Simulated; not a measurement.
# TiC2N2S2, PBE: a self-consistent calculation at fixed positions

Program: an electronic-structure code (development build), plane waves with its own PAW datasets. The cell is a known structure type with other elements put in, at an estimated volume. It was generated, and needn't be a real material.

## Input

Lengths are in Å, energies in eV and positions fractional. Keys for the starting density, mixing and convergence are left out.

```yaml
crystal:
  lattice:
    - [0.0, 3.779161, 0.0]
    - [5.367782, -1.88958, 0.0]
    - [1.616243, 0.0, -6.015925]
  atoms:
    - { symbol: Ti, position: [0.0, 0.0, 0.0] }
    - { symbol: C, position: [0.75861, 0.51722, 0.778] }
    - { symbol: C, position: [0.24139, 0.48278, 0.222] }
    - { symbol: "N", position: [0.85963, 0.71926, 0.82342] }
    - { symbol: "N", position: [0.14037, 0.28074, 0.17658] }
    - { symbol: S, position: [0.6103, 0.2206, 0.7332] }
    - { symbol: S, position: [0.3897, 0.7794, 0.2668] }
kpoints:
  mp_grid: { grid: [5, 4, 3], shift: [0.0, 0.5, 0.5] }
magnetization:
  spin_polarized: true
  magnetic_field: -3.83
scf:
  occupations: { method: fermi_dirac, width: 0.0369 }
hamiltonian:
  pseudopotentials: { kind: paw }
  xc: pbe
basis:
  ecutwfc: 420
```

## Result

- Free energy: -5574.2876 eV per cell, -796.3268 eV per atom (its zero depends on the PAW datasets)
- Energy extrapolated to zero smearing: -5574.2810 eV per cell
- Valence electrons: 42
- k-points at the start of the run: 30
- Spin: collinear
- Total spin moment of the cell: about -1.9 μB

Electrons near each atom are the smooth valence density's integral over a sphere (radii in Å: Ti 1.40, C 1.06, N 1.02, S 1.32). The spheres may overlap, only waves up to 11 Å⁻¹ are summed, and the values aren't ionic charges. The spin moments are the program's own, from other spheres that don't overlap.

| Atom | Electrons | Spin moment, μB |
|---|---|---|
| Ti 1 | 10.99 | -0.99 |
| C 2 | 4.71 | -0.05 |
| C 3 | 4.71 | -0.05 |
| N 4 | 5.31 | 0.02 |
| N 5 | 5.31 | 0.02 |
| S 6 | 5.63 | 0.00 |
| S 7 | 5.63 | 0.00 |

Long-wave Fourier components of the smooth valence density, as its integral over the cell times exp(-iG·r), in electrons:

| h k l | d, Å | Re | Im |
|---|---|---|---|
| 0 0 1 | 6.016 | 14.5 | 0.00 |
| 0 1 0 | 5.184 | 3.39 | 0.00 |
| 0 1 1 | 4.555 | 7.38 | 0.00 |
| 1 0 0 | 3.551 | 8.30 | 0.00 |
| 1 -1 0 | 3.551 | 8.30 | 0.00 |
| 0 1 -1 | 3.503 | 7.28 | 0.00 |
| 1 0 1 | 3.184 | -2.98 | 0.00 |
| 1 -1 -1 | 3.184 | -2.98 | 0.00 |
| 0 0 2 | 3.008 | -5.85 | 0.00 |
| 0 1 2 | 2.956 | 4.75 | 0.00 |
| 1 0 -1 | 2.945 | 21.5 | 0.00 |
| 1 -1 1 | 2.945 | 21.5 | 0.00 |
| 0 2 1 | 2.643 | 9.57 | 0.00 |
| 0 2 0 | 2.592 | 0.72 | 0.00 |

This state isn't known to be the ground state.
